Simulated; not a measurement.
# Co4O2, r2SCAN: a self-consistent calculation at fixed positions

Program: an electronic-structure code (development build), plane waves with its own PAW datasets. The cell is a known structure type with other elements put in, at an estimated volume. It was generated, and needn't be a real material.

## Input

Lengths are in Å, energies in eV and positions fractional. Keys for the starting density, mixing and convergence are left out.

```yaml
crystal:
  lattice:
    - [2.805873, 0.0, 0.0]
    - [0.0, 4.528729, 0.0]
    - [0.0, 0.0, 4.27179]
  atoms:
    - { symbol: Co, position: [0.0, 0.325, 0.261] }
    - { symbol: Co, position: [0.5, 0.175, 0.761] }
    - { symbol: Co, position: [0.0, 0.675, 0.739] }
    - { symbol: Co, position: [0.5, 0.825, 0.239] }
    - { symbol: O, position: [0.0, 0.0, 0.0] }
    - { symbol: O, position: [0.5, 0.5, 0.5] }
kpoints:
  mp_grid: { grid: [6, 4, 4], shift: [0.5, 0.0, 0.5] }
magnetization:
  spin_polarized: false
scf:
  occupations: { method: fermi_dirac }
  lower_state_search: "off"
hamiltonian:
  pseudopotentials: { kind: paw }
  xc: r2scan
basis:
  ecutwfc: 500
```

## Result

- Free energy: -21656.8086 eV per cell, -3609.4681 eV per atom (its zero depends on the PAW datasets)
- Energy extrapolated to zero smearing: -21656.6925 eV per cell
- Valence electrons: 80
- k-points at the start of the run: 18
- Spin: not polarised

Electrons near each atom are the smooth valence density's integral over a sphere (radii in Å: Co 1.39, O 0.95). The spheres may overlap, only waves up to 11 Å⁻¹ are summed, and the values aren't ionic charges.

| Atom | Electrons |
|---|---|
| Co 1 | 17.57 |
| Co 2 | 17.57 |
| Co 3 | 17.57 |
| Co 4 | 17.57 |
| O 5 | 5.91 |
| O 6 | 5.91 |

Long-wave Fourier components of the smooth valence density, as its integral over the cell times exp(-iG·r), in electrons:

| h k l | d, Å | Re | Im |
|---|---|---|---|
| 0 1 1 | 3.107 | 10.2 | 0.00 |
| 0 1 -1 | 3.107 | 10.2 | 0.00 |
| 1 1 0 | 2.385 | -12.7 | 0.00 |
| 1 -1 0 | 2.385 | -12.7 | 0.00 |
| 1 0 1 | 2.345 | 4.16 | 0.00 |
| 1 0 -1 | 2.345 | 4.16 | 0.00 |
| 0 2 0 | 2.264 | -18.0 | 0.00 |
| 0 0 2 | 2.136 | -33.7 | 0.00 |
| 1 1 1 | 2.083 | -35.4 | 0.00 |
| 1 1 -1 | 2.083 | 35.4 | 0.00 |
| 1 -1 1 | 2.083 | 35.4 | 0.00 |
| 1 -1 -1 | 2.083 | -35.4 | 0.00 |
| 0 2 1 | 2.001 | 31.1 | 0.00 |
| 0 2 -1 | 2.001 | -31.1 | 0.00 |

This state isn't known to be the ground state.
